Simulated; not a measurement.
# NiI2, r2SCAN: a self-consistent calculation at fixed positions

Program: an electronic-structure code (development build), plane waves with its own PAW datasets. The cell is a known structure type with other elements put in, then strained and with its atoms displaced. It was generated, and needn't be a real material.

## Input

Lengths are in Å, energies in eV and positions fractional. Keys for the starting density, mixing and convergence are left out.

```yaml
crystal:
  lattice:
    - [1.998617, 3.410653, -0.005636]
    - [-2.004091, 3.413813, -0.006749]
    - [0.001869, -0.012008, 6.633957]
  atoms:
    - { symbol: Ni, position: [0.999572, 0.011131, 0.98864] }
    - { symbol: I, position: [0.332364, 0.346883, 0.239169] }
    - { symbol: I, position: [0.633555, 0.668627, 0.748956] }
kpoints:
  mp_grid: { grid: [5, 5, 3], shift: [0.5, 0.5, 0.5] }
magnetization:
  spin_polarized: false
scf:
  occupations: { method: fermi_dirac, width: 0.0593 }
  lower_state_search: "off"
hamiltonian:
  pseudopotentials: { kind: paw }
  xc: r2scan
basis:
  ecutwfc: 500
```

## Result

- Free energy: -20901.2957 eV per cell, -6967.0986 eV per atom (its zero depends on the PAW datasets)
- Energy extrapolated to zero smearing: -20901.2524 eV per cell
- Valence electrons: 52
- k-points at the start of the run: 38
- Spin: not polarised

Electrons near each atom are the smooth valence density's integral over a sphere (radii in Å: Ni 1.38, I 1.40). The spheres may overlap, only waves up to 11 Å⁻¹ are summed, and the values aren't ionic charges.

| Atom | Electrons |
|---|---|
| Ni 1 | 17.15 |
| I 2 | 15.04 |
| I 3 | 15.05 |

Long-wave Fourier components of the smooth valence density, as its integral over the cell times exp(-iG·r), in electrons:

| h k l | d, Å | Re | Im |
|---|---|---|---|
| 0 0 1 | 6.634 | 17.7 | 1.22 |
| 0 1 0 | 3.455 | 2.41 | -0.42 |
| 1 0 0 | 3.450 | 1.30 | -1.37 |
| 1 1 0 | 3.412 | 5.90 | -1.45 |
| 0 0 2 | 3.317 | -7.72 | 0.40 |
| 0 1 -1 | 3.067 | 30.6 | -3.40 |
| 1 0 -1 | 3.063 | 29.9 | 0.18 |
| 0 1 1 | 3.061 | -4.04 | 0.22 |
| 1 0 1 | 3.059 | -3.19 | -1.45 |
| 1 1 -1 | 3.039 | -5.61 | -2.31 |
| 1 1 1 | 3.030 | 32.1 | 1.83 |
| 0 1 -2 | 2.396 | 21.0 | -3.70 |
| 1 0 -2 | 2.393 | 22.0 | -1.37 |
| 0 1 2 | 2.390 | 19.6 | 1.07 |

This state isn't known to be the ground state.
